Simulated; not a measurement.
# S4Cu2Sc2, r2SCAN +U: a self-consistent calculation at fixed positions

Program: an electronic-structure code (development build), plane waves with its own PAW datasets. The cell is strained, with displaced atoms. It was generated, and needn't be a real material.

## Input

Lengths are in Å, energies in eV and positions fractional. Keys for the starting density, mixing and convergence are left out.

```yaml
crystal:
  lattice:
    - [5.734271, 3.314964, 0.005408]
    - [-1.792735, 3.10939, 0.008932]
    - [-0.002878, 0.015185, 6.307301]
  atoms:
    - { symbol: S, position: [0.175568, 0.518163, 0.778718] }
    - { symbol: S, position: [0.659109, 0.956077, 0.810219] }
    - { symbol: S, position: [0.332701, 0.064874, 0.252289] }
    - { symbol: S, position: [0.816297, 0.489426, 0.233972] }
    - { symbol: Cu, position: [0.180054, 0.49082, 0.398408] }
    - { symbol: Cu, position: [0.671642, 0.003675, 0.405982] }
    - { symbol: Sc, position: [0.01108, 0.989127, 0.9848] }
    - { symbol: Sc, position: [0.507887, 0.419465, 0.002105] }
kpoints:
  mp_grid: { grid: [3, 5, 3], shift: [0.5, 0.0, 0.0] }
magnetization:
  spin_polarized: true
scf:
  occupations: { method: fermi_dirac }
hamiltonian:
  pseudopotentials: { kind: paw }
  xc: r2scan
  hubbard:
    projectors: all-electron-ortho-atomic
    sites: [{ species: Cu, l: d, u_eff: 5.81 }]
basis:
  ecutwfc: 500
```

## Result

- Free energy: -21176.6643 eV per cell, -2647.0830 eV per atom (its zero depends on the PAW datasets)
- Energy extrapolated to zero smearing: -21176.6642 eV per cell
- Valence electrons: 84
- k-points at the start of the run: 23
- Spin: collinear, with every site's spin moment under 0.01 μB

Electrons near each atom are the smooth valence density's integral over a sphere (radii in Å: S 1.32, Cu 1.40, Sc 1.40). The spheres may overlap, only waves up to 11 Å⁻¹ are summed, and the values aren't ionic charges.

| Atom | Electrons |
|---|---|
| S 1 | 5.48 |
| S 2 | 5.54 |
| S 3 | 5.73 |
| S 4 | 5.54 |
| Cu 5 | 18.75 |
| Cu 6 | 18.56 |
| Sc 7 | 9.52 |
| Sc 8 | 9.86 |

Long-wave Fourier components of the smooth valence density, as the integral over the cell of the density times exp(-iG·r), in electrons:

| h k l | d, Å | Re | Im |
|---|---|---|---|
| 1 0 0 | 6.623 | -1.83 | -0.62 |
| 0 0 1 | 6.307 | -7.16 | -20.0 |
| 1 0 1 | 4.571 | 0.30 | 2.07 |
| 1 0 -1 | 4.564 | 0.60 | -0.36 |
| 0 1 0 | 3.589 | 0.48 | -4.61 |
| 2 0 0 | 3.312 | -11.6 | -26.4 |
| 1 1 0 | 3.157 | -8.05 | 29.5 |
| 1 -1 0 | 3.154 | -5.05 | 22.2 |
| 0 0 2 | 3.154 | 12.5 | 31.7 |
| 0 1 1 | 3.126 | -2.72 | -0.17 |
| 0 1 -1 | 3.113 | 3.68 | -2.62 |
| 2 0 1 | 2.934 | 20.4 | 27.4 |
| 2 0 -1 | 2.930 | 30.3 | 5.29 |
| 1 0 2 | 2.849 | -0.10 | 1.57 |

This state isn't known to be the ground state.
